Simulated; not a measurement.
# InLi2Au, revPBE with spin-orbit coupling: a self-consistent calculation at fixed positions

Program: an electronic-structure code (development build), plane waves with its own PAW datasets. The cell is strained, with displaced atoms. It was generated, and needn't be a real material.

## Input

Lengths are in Å, energies in eV and positions fractional. Keys for the starting density, mixing and convergence are left out.

```yaml
crystal:
  lattice:
    - [-0.001822, 3.262976, 3.269713]
    - [3.264117, -0.0009, 3.268791]
    - [3.262853, 3.260791, 0.000364]
  atoms:
    - { symbol: In, position: [0.898047, 0.036633, 0.012746] }
    - { symbol: Li, position: [0.264392, 0.310773, 0.17727] }
    - { symbol: Au, position: [0.728562, 0.768257, 0.780213] }
    - { symbol: Li, position: [0.500741, 0.497337, 0.504596] }
kpoints:
  mp_grid: { grid: [5, 5, 5], shift: [0.0, 0.0, 0.0] }
magnetization:
  noncollinear: true
  spin_orbit: true
scf:
  occupations: { method: fermi_dirac, width: 0.031 }
hamiltonian:
  pseudopotentials: { kind: paw_fr }
  xc: revpbe
basis:
  ecutwfc: 420
```

## Result

- Free energy: -19214.4016 eV per cell, -4803.6004 eV per atom (its zero depends on the PAW datasets)
- Energy extrapolated to zero smearing: -19214.3997 eV per cell
- Valence electrons: 38
- k-points at the start of the run: 63
- Spin: spinor wavefunctions, with every site's spin moment under 0.01 μB

Electrons near each atom are the smooth valence density's integral over a sphere (radii in Å: In 1.40, Li 1.40, Au 1.40). The spheres may overlap, only waves up to 11 Å⁻¹ are summed, and the values aren't ionic charges.

| Atom | Electrons |
|---|---|
| In 1 | 11.60 |
| Li 2 | 2.78 |
| Au 3 | 17.90 |
| Li 4 | 2.74 |

Long-wave Fourier components of the smooth valence density, as its integral over the cell times exp(-iG·r), in electrons:

| h k l | d, Å | Re | Im |
|---|---|---|---|
| 1 0 0 | 3.772 | 3.02 | 17.1 |
| 0 1 0 | 3.771 | 7.44 | 9.75 |
| 1 1 1 | 3.769 | 4.05 | -8.63 |
| 0 0 1 | 3.769 | 10.4 | 11.1 |
| 1 1 0 | 3.269 | -4.89 | 3.91 |
| 0 1 1 | 3.264 | -4.23 | 1.12 |
| 1 0 1 | 3.262 | -5.53 | 4.25 |
| 1 0 -1 | 2.310 | 15.5 | 5.78 |
| 1 2 1 | 2.310 | 17.1 | -2.49 |
| 2 1 1 | 2.310 | 15.0 | 4.19 |
| 0 1 -1 | 2.309 | 17.0 | -1.32 |
| 1 -1 0 | 2.309 | 15.2 | 6.92 |
| 1 1 2 | 2.307 | 16.7 | -1.03 |
| 2 1 0 | 1.971 | 2.62 | -1.45 |

This state isn't known to be the ground state.
